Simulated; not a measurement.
# H6Er2O6, PBE: a self-consistent calculation at fixed positions

Program: an electronic-structure code (development build), plane waves with its own PAW datasets. The cell is disordered. It was generated, and needn't be a real material.

## Input

Lengths are in Å, energies in eV and positions fractional. Keys for the starting density, mixing and convergence are left out.

```yaml
crystal:
  lattice:
    - [4.793132, -0.044897, 0.228257]
    - [-0.529995, 4.945419, -0.278203]
    - [-0.281615, 0.309784, 5.406821]
  atoms:
    - { symbol: H, position: [0.385513, 0.677243, 0.454884] }
    - { symbol: H, position: [0.887719, 0.624054, 0.159518] }
    - { symbol: H, position: [0.223485, 0.964522, 0.974569] }
    - { symbol: H, position: [0.158044, 0.679375, 0.684915] }
    - { symbol: H, position: [0.251306, 0.907426, 0.206804] }
    - { symbol: H, position: [0.899742, 0.271211, 0.835789] }
    - { symbol: Er, position: [0.762922, 0.027374, 0.340998] }
    - { symbol: Er, position: [0.312729, 0.442983, 0.064834] }
    - { symbol: O, position: [0.256288, 0.969082, 0.54316] }
    - { symbol: O, position: [0.01253, 0.555792, 0.450921] }
    - { symbol: O, position: [0.159086, 0.294033, 0.614844] }
    - { symbol: O, position: [0.488239, 0.783603, 0.713421] }
    - { symbol: O, position: [0.638314, 0.512767, 0.455611] }
    - { symbol: O, position: [0.749485, 0.517329, 0.766833] }
kpoints:
  mp_grid: { grid: [4, 4, 4], shift: [0.0, 0.5, 0.5] }
magnetization:
  spin_polarized: false
scf:
  occupations: { method: fermi_dirac }
  lower_state_search: "off"
hamiltonian:
  pseudopotentials: { kind: paw }
  xc: pbe
basis:
  ecutwfc: 420
```

## Result

- Free energy: -27653.0160 eV per cell, -1975.2154 eV per atom (its zero depends on the PAW datasets)
- Energy extrapolated to zero smearing: -27652.4505 eV per cell
- Valence electrons: 86
- k-points at the start of the run: 32
- Spin: not polarised

Electrons near each atom are the smooth valence density's integral over a sphere (radii in Å: H 0.66, Er 1.40, O 0.95). The spheres may overlap, only waves up to 11 Å⁻¹ are summed, and the values aren't ionic charges.

| Atom | Electrons |
|---|---|
| H 1 | 0.53 |
| H 2 | 0.56 |
| H 3 | 0.53 |
| H 4 | 0.46 |
| H 5 | 0.55 |
| H 6 | 0.51 |
| Er 7 | 19.88 |
| Er 8 | 19.93 |
| O 9 | 5.47 |
| O 10 | 5.48 |
| O 11 | 5.43 |
| O 12 | 5.46 |
| O 13 | 5.48 |
| O 14 | 5.39 |

Long-wave Fourier components of the smooth valence density, as its integral over the cell times exp(-iG·r), in electrons:

| h k l | d, Å | Re | Im |
|---|---|---|---|
| 0 0 1 | 5.423 | -12.5 | -10.8 |
| 0 1 0 | 4.947 | -9.85 | -3.69 |
| 1 0 0 | 4.765 | -5.04 | -1.63 |
| 0 1 1 | 3.666 | -22.3 | -12.9 |
| 1 -1 0 | 3.654 | 7.96 | 21.0 |
| 0 1 -1 | 3.644 | -12.0 | 3.67 |
| 1 0 -1 | 3.587 | -15.3 | -15.2 |
| 1 0 1 | 3.572 | 0.34 | -18.8 |
| 1 1 0 | 3.245 | -0.86 | 11.9 |
| 1 -1 -1 | 3.041 | -3.31 | 6.68 |
| 1 -1 1 | 3.020 | 23.4 | 2.95 |
| 1 1 1 | 2.786 | 27.6 | 5.79 |
| 1 1 -1 | 2.784 | -24.1 | 16.9 |
| 0 0 2 | 2.711 | 6.40 | -0.05 |

This state isn't known to be the ground state.
